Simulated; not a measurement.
# Si12Pt12La6, r2SCAN: a self-consistent calculation at fixed positions

Program: an electronic-structure code (development build), plane waves with its own PAW datasets. The cell is a slab in vacuum. It was generated, and needn't be a real material.

## Input

Lengths are in Å, energies in eV and positions fractional. Keys for the starting density, mixing and convergence are left out.

```yaml
crystal:
  lattice:
    - [8.227881, 0.0, 0.0]
    - [-0.977714, 4.117464, 0.0]
    - [0.0, 0.0, 31.73825831]
  atoms:
    - { symbol: Si, position: [0.102032, 0.500692, 0.28058868] }
    - { symbol: Si, position: [0.664233, 0.358486, 0.36203738] }
    - { symbol: Si, position: [0.258383, 0.115781, 0.44433011] }
    - { symbol: Si, position: [0.825315, 0.88687, 0.53215597] }
    - { symbol: Si, position: [0.421534, 0.695556, 0.61886423] }
    - { symbol: Si, position: [0.012057, 0.464599, 0.70099762] }
    - { symbol: Si, position: [0.486225, 0.246867, 0.30038905] }
    - { symbol: Si, position: [0.080542, 0.040905, 0.38563248] }
    - { symbol: Si, position: [0.648344, 0.796443, 0.46579222] }
    - { symbol: Si, position: [0.200509, 0.633827, 0.54873582] }
    - { symbol: Si, position: [0.778748, 0.402308, 0.63245279] }
    - { symbol: Si, position: [0.392803, 0.185631, 0.71626972] }
    - { symbol: Pt, position: [0.398579, 0.706969, 0.26781558] }
    - { symbol: Pt, position: [0.000658, 0.477174, 0.35451181] }
    - { symbol: Pt, position: [0.569686, 0.272961, 0.43959215] }
    - { symbol: Pt, position: [0.133202, 0.04645, 0.52697382] }
    - { symbol: Pt, position: [0.734501, 0.878626, 0.6080039] }
    - { symbol: Pt, position: [0.286095, 0.67013, 0.68795019] }
    - { symbol: Pt, position: [0.193945, 0.11446, 0.31639619] }
    - { symbol: Pt, position: [0.743207, 0.93391, 0.39283036] }
    - { symbol: Pt, position: [0.317262, 0.646851, 0.4786743] }
    - { symbol: Pt, position: [0.928419, 0.465161, 0.56716606] }
    - { symbol: Pt, position: [0.495164, 0.28059, 0.64715068] }
    - { symbol: Pt, position: [0.074121, 0.051052, 0.73218442] }
    - { symbol: La, position: [0.811863, 0.915461, 0.28743256] }
    - { symbol: La, position: [0.352417, 0.708791, 0.36784334] }
    - { symbol: La, position: [0.931514, 0.412862, 0.45661393] }
    - { symbol: La, position: [0.523732, 0.299506, 0.54236468] }
    - { symbol: La, position: [0.096773, 0.026583, 0.62329629] }
    - { symbol: La, position: [0.70201, 0.841321, 0.71132959] }
kpoints:
  mp_grid: { grid: [3, 5, 1], shift: [0.5, 0.0, 0.0] }
magnetization:
  spin_polarized: false
scf:
  occupations: { method: fermi_dirac, width: 0.0157 }
  lower_state_search: "off"
hamiltonian:
  pseudopotentials: { kind: paw }
  xc: r2scan
efield:
  axis: 3
  dipole_correction: true
  amplitude: -0.092
basis:
  ecutwfc: 500
```

## Result

- Free energy: -195720.3328 eV per cell, -6524.0111 eV per atom (its zero depends on the PAW datasets)
- Energy extrapolated to zero smearing: -195720.3275 eV per cell
- Valence electrons: 330
- k-points at the start of the run: 8
- Spin: not polarised

Electrons near each atom are the smooth valence density's integral over a sphere (radii in Å: Si 1.40, Pt 1.40, La 1.40). The spheres may overlap, only waves up to 11 Å⁻¹ are summed, and the values aren't ionic charges.

| Atom | Electrons |
|---|---|
| Si 1 | 3.67 |
| Si 2 | 3.70 |
| Si 3 | 3.69 |
| Si 4 | 3.65 |
| Si 5 | 3.88 |
| Si 6 | 3.93 |
| Si 7 | 3.64 |
| Si 8 | 3.92 |
| Si 9 | 3.81 |
| Si 10 | 4.46 |
| Si 11 | 4.17 |
| Si 12 | 3.61 |
| Pt 13 | 17.05 |
| Pt 14 | 17.30 |
| Pt 15 | 17.33 |
| Pt 16 | 17.43 |
| Pt 17 | 17.44 |
| Pt 18 | 17.33 |
| Pt 19 | 17.43 |
| Pt 20 | 17.28 |
| Pt 21 | 17.22 |
| Pt 22 | 17.41 |
| Pt 23 | 17.49 |
| Pt 24 | 17.12 |
| La 25 | 8.15 |
| La 26 | 8.33 |
| La 27 | 8.26 |
| La 28 | 8.20 |
| La 29 | 8.27 |
| La 30 | 8.16 |

Long-wave Fourier components of the smooth valence density, as its integral over the cell times exp(-iG·r), in electrons:

| h k l | d, Å | Re | Im |
|---|---|---|---|
| 0 0 1 | 31.738 | -208 | 1.00 |
| 0 0 2 | 15.869 | -3.97 | -1.33 |
| 0 0 3 | 10.579 | 71.9 | 1.50 |
| 1 0 0 | 8.005 | 6.83 | -22.8 |
| 0 0 4 | 7.935 | -3.10 | -2.34 |
| 1 0 1 | 7.762 | -7.45 | 8.21 |
| 1 0 -1 | 7.762 | -0.60 | -3.29 |
| 1 0 2 | 7.147 | 2.38 | 27.5 |
| 1 0 -2 | 7.147 | -2.50 | 17.9 |
| 1 0 3 | 6.384 | 0.94 | -3.50 |
| 1 0 -3 | 6.384 | -1.03 | -3.68 |
| 0 0 5 | 6.348 | -35.3 | 2.97 |
| 1 0 4 | 5.635 | -1.08 | -84.6 |
| 1 0 -4 | 5.635 | 4.99 | -3.65 |

This state isn't known to be the ground state.
